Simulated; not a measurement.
# Ce2Cr2Ge5, PBE: a self-consistent calculation at fixed positions

Program: an electronic-structure code (development build), plane waves with its own PAW datasets. The cell is a crystal's, with a point defect. It was generated, and needn't be a real material.

## Input

Lengths are in Å, energies in eV and positions fractional. Keys for the starting density, mixing and convergence are left out.

```yaml
crystal:
  lattice:
    - [6.356361, -0.101177, 0.09678]
    - [-3.265802, 5.36909, -0.118738]
    - [0.090048, -0.07558, 5.942429]
  atoms:
    - { symbol: Ce, position: [0.323421, 0.66187, 0.762447] }
    - { symbol: Ce, position: [0.658738, 0.364141, 0.257062] }
    - { symbol: Cr, position: [0.003213, 0.98259, 0.015159] }
    - { symbol: Cr, position: [0.010615, 0.018345, 0.508448] }
    - { symbol: Ge, position: [0.79851, 0.196974, 0.742769] }
    - { symbol: Ge, position: [0.613812, 0.82806, 0.261902] }
    - { symbol: Ge, position: [0.807675, 0.625015, 0.713454] }
    - { symbol: Ge, position: [0.178053, 0.787769, 0.236428] }
    - { symbol: Ge, position: [0.402026, 0.182004, 0.750503] }
kpoints:
  mp_grid: { grid: [4, 4, 3], shift: [0.0, 0.5, 0.0] }
magnetization:
  spin_polarized: false
scf:
  occupations: { method: fermi_dirac }
  lower_state_search: "off"
hamiltonian:
  pseudopotentials: { kind: paw }
  xc: pbe
basis:
  ecutwfc: 420
```

## Result

- Free energy: -41382.8045 eV per cell, -4598.0894 eV per atom (its zero depends on the PAW datasets)
- Energy extrapolated to zero smearing: -41382.5038 eV per cell
- Valence electrons: 122
- k-points at the start of the run: 24
- Spin: not polarised

Electrons near each atom are the smooth valence density's integral over a sphere (radii in Å: Ce 1.40, Cr 1.40, Ge 1.40). The spheres may overlap, only waves up to 11 Å⁻¹ are summed, and the values aren't ionic charges.

| Atom | Electrons |
|---|---|
| Ce 1 | 9.31 |
| Ce 2 | 9.28 |
| Cr 3 | 13.19 |
| Cr 4 | 13.26 |
| Ge 5 | 13.03 |
| Ge 6 | 12.92 |
| Ge 7 | 13.06 |
| Ge 8 | 12.97 |
| Ge 9 | 13.07 |

Long-wave Fourier components of the smooth valence density, as its integral over the cell times exp(-iG·r), in electrons:

| h k l | d, Å | Re | Im |
|---|---|---|---|
| 0 0 1 | 5.939 | -2.98 | 11.6 |
| 1 -1 0 | 5.530 | 8.13 | -13.8 |
| 1 0 0 | 5.378 | 10.0 | 11.5 |
| 0 1 0 | 5.315 | 23.0 | 9.38 |
| 1 -1 1 | 4.128 | 3.60 | 0.85 |
| 0 1 -1 | 4.011 | -21.6 | 8.77 |
| 1 0 1 | 4.011 | -5.49 | -2.69 |
| 1 -1 -1 | 3.971 | -7.61 | -2.22 |
| 1 0 -1 | 3.962 | 5.33 | -6.25 |
| 0 1 1 | 3.912 | 24.3 | -4.72 |
| 2 -1 0 | 3.176 | 6.45 | 0.24 |
| 1 -2 0 | 3.137 | 21.9 | 5.40 |
| 1 1 0 | 3.053 | 20.6 | -1.28 |
| 0 0 2 | 2.970 | -37.3 | -6.97 |

This state isn't known to be the ground state.
